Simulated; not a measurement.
# Cr8Ti4, a composed functional +U: a self-consistent calculation at fixed positions

Program: an electronic-structure code (development build), plane waves with its own PAW datasets. The cell matches entry 1525361 of the Crystallography Open Database, at 1.008 times its volume per atom.

## Input

Lengths are in Å, energies in eV and positions fractional. Keys for the starting density, mixing and convergence are left out.

```yaml
crystal:
  lattice:
    - [4.945499, 0.0, 0.0]
    - [-2.47275, 4.282931, 0.0]
    - [0.0, 0.0, 8.026911]
  atoms:
    - { symbol: Cr, position: [0.833, 0.666, 0.25] }
    - { symbol: Cr, position: [0.167, 0.833, 0.75] }
    - { symbol: Cr, position: [0.334, 0.167, 0.25] }
    - { symbol: Cr, position: [0.167, 0.334, 0.75] }
    - { symbol: Cr, position: [0.833, 0.167, 0.25] }
    - { symbol: Cr, position: [0.666, 0.833, 0.75] }
    - { symbol: Cr, position: [0.0, 0.0, 0.0] }
    - { symbol: Cr, position: [0.0, 0.0, 0.5] }
    - { symbol: Ti, position: [0.3333, 0.6667, 0.0625] }
    - { symbol: Ti, position: [0.6666, 0.3333, 0.5625] }
    - { symbol: Ti, position: [0.3333, 0.6667, 0.4375] }
    - { symbol: Ti, position: [0.6667, 0.3334, 0.9375] }
kpoints:
  mp_grid: { grid: [4, 4, 3], shift: [0.0, 0.0, 0.0] }
magnetization:
  spin_polarized: false
scf:
  occupations: { method: fermi_dirac }
  lower_state_search: "off"
hamiltonian:
  pseudopotentials: { kind: paw }
  xc: { exchange: { slater: 0.19, rpbe: 0.81 }, correlation: lda }
  hubbard:
    projectors: all-electron-ortho-atomic
    sites:
      - { species: Cr, l: d, u_eff: 1.33 }
      - { species: Ti, l: d, u_eff: 5.11 }
basis:
  ecutwfc: 420
```

## Result

- Free energy: -37148.3453 eV per cell, -3095.6954 eV per atom (its zero depends on the PAW datasets)
- Energy extrapolated to zero smearing: -37148.1821 eV per cell
- Valence electrons: 160
- k-points at the start of the run: 17
- Spin: not polarised

Electrons near each atom are the smooth valence density's integral over a sphere (radii in Å: Cr 1.40, Ti 1.40). The spheres may overlap, only waves up to 11 Å⁻¹ are summed, and the values aren't ionic charges.

| Atom | Electrons |
|---|---|
| Cr 1 | 13.86 |
| Cr 2 | 13.86 |
| Cr 3 | 13.86 |
| Cr 4 | 13.86 |
| Cr 5 | 13.86 |
| Cr 6 | 13.86 |
| Cr 7 | 13.86 |
| Cr 8 | 13.86 |
| Ti 9 | 10.78 |
| Ti 10 | 10.78 |
| Ti 11 | 10.78 |
| Ti 12 | 10.78 |

Eigenvalues of the Hubbard occupation matrices (for one spin):

- Cr 1 3d: 0.50 0.50 0.52 0.58 0.59
- Cr 2 3d: 0.50 0.50 0.52 0.58 0.59
- Cr 3 3d: 0.50 0.50 0.52 0.58 0.59
- Cr 4 3d: 0.50 0.50 0.52 0.58 0.59
- Cr 5 3d: 0.50 0.50 0.52 0.58 0.59
- Cr 6 3d: 0.50 0.50 0.52 0.58 0.59
- Cr 7 3d: 0.46 0.48 0.48 0.64 0.64
- Cr 8 3d: 0.46 0.48 0.48 0.64 0.64
- Ti 9 3d: 0.19 0.19 0.20 0.37 0.37
- Ti 10 3d: 0.19 0.19 0.20 0.37 0.37
- Ti 11 3d: 0.19 0.19 0.20 0.37 0.37
- Ti 12 3d: 0.19 0.19 0.20 0.37 0.37

Long-wave Fourier components of the smooth valence density, as its integral over the cell times exp(-iG·r), in electrons:

| h k l | d, Å | Re | Im |
|---|---|---|---|
| 0 1 0 | 4.283 | 15.8 | 0.00 |
| 1 0 0 | 4.283 | 15.8 | 0.00 |
| 1 -1 0 | 4.283 | 15.8 | -0.01 |
| 0 0 2 | 4.013 | -19.4 | 0.00 |
| 1 0 1 | 3.779 | 7.50 | 0.00 |
| 1 0 -1 | 3.779 | -7.50 | 0.00 |
| 0 1 1 | 3.779 | -7.50 | 0.00 |
| 0 1 -1 | 3.779 | 7.50 | 0.00 |
| 1 -1 1 | 3.779 | -7.50 | 0.00 |
| 1 -1 -1 | 3.779 | 7.50 | 0.00 |
| 0 1 2 | 2.929 | -0.58 | 0.00 |
| 0 1 -2 | 2.929 | -0.57 | 0.00 |
| 1 0 2 | 2.929 | -0.58 | 0.00 |
| 1 0 -2 | 2.929 | -0.57 | 0.00 |

This state isn't known to be the ground state.
